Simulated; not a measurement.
# Se2Ge2HfCe, a composed functional +U: a self-consistent calculation at fixed positions

Program: an electronic-structure code (development build), plane waves with its own PAW datasets. The cell is a crystal's, with a point defect. It was generated, and needn't be a real material.

## Input

Lengths are in Å, energies in eV and positions fractional. Keys for the starting density, mixing and convergence are left out.

```yaml
crystal:
  lattice:
    - [3.781263, 0.034837, -0.008096]
    - [0.034837, 3.846718, -0.07829]
    - [-0.01799, -0.173977, 8.366714]
  atoms:
    - { symbol: Se, position: [0.007458, 0.482603, 0.613914] }
    - { symbol: Se, position: [0.489065, 0.99377, 0.382456] }
    - { symbol: Ge, position: [0.994354, 0.003786, 0.995688] }
    - { symbol: Ge, position: [0.503865, 0.497614, 0.997121] }
    - { symbol: Hf, position: [0.008012, 0.512637, 0.264658] }
    - { symbol: Ce, position: [0.499958, 0.006723, 0.731795] }
kpoints:
  mp_grid: { grid: [5, 5, 2], shift: [0.5, 0.0, 0.5] }
magnetization:
  spin_polarized: false
scf:
  occupations: { method: fermi_dirac }
hamiltonian:
  pseudopotentials: { kind: paw }
  xc: { exchange: slater, correlation: none }
  hubbard:
    projectors: all-electron-ortho-atomic
    sites: [{ species: Hf, l: d, u_eff: 6.65 }]
total_charge: 1
basis:
  ecutwfc: 420
```

## Result

- Free energy: -40408.1625 eV per cell, -6734.6937 eV per atom (its zero depends on the PAW datasets)
- Energy extrapolated to zero smearing: -40408.1113 eV per cell
- Valence electrons: 97
- k-points at the start of the run: 25
- Spin: not polarised

Electrons near each atom are the smooth valence density's integral over a sphere (radii in Å: Se 1.40, Ge 1.40, Hf 1.40, Ce 1.40). The spheres may overlap, only waves up to 11 Å⁻¹ are summed, and the values aren't ionic charges.

| Atom | Electrons |
|---|---|
| Se 1 | 15.13 |
| Se 2 | 15.12 |
| Ge 3 | 13.05 |
| Ge 4 | 13.05 |
| Hf 5 | 23.51 |
| Ce 6 | 9.36 |

Eigenvalues of the Hubbard occupation matrices (for one spin):

- Hf 5 5d: 0.17 0.20 0.22 0.25 0.28

Long-wave Fourier components of the smooth valence density, as its integral over the cell times exp(-iG·r), in electrons:

| h k l | d, Å | Re | Im |
|---|---|---|---|
| 0 0 1 | 8.361 | 0.41 | -13.5 |
| 0 0 2 | 4.181 | -1.40 | 3.22 |
| 0 1 0 | 3.844 | -13.1 | 0.00 |
| 1 0 0 | 3.781 | 13.2 | -1.77 |
| 0 1 -1 | 3.548 | -1.76 | -8.63 |
| 1 0 -1 | 3.450 | -0.12 | 10.0 |
| 1 0 1 | 3.440 | -2.40 | -6.52 |
| 0 1 1 | 3.439 | 4.08 | 8.52 |
| 0 1 -2 | 2.889 | 13.7 | -18.9 |
| 1 0 -2 | 2.809 | -12.2 | 17.9 |
| 1 0 2 | 2.799 | -11.4 | -15.3 |
| 0 0 3 | 2.787 | 35.8 | 13.7 |
| 0 1 2 | 2.773 | 9.90 | 15.2 |
| 1 1 0 | 2.720 | -21.7 | 0.54 |

This state isn't known to be the ground state.
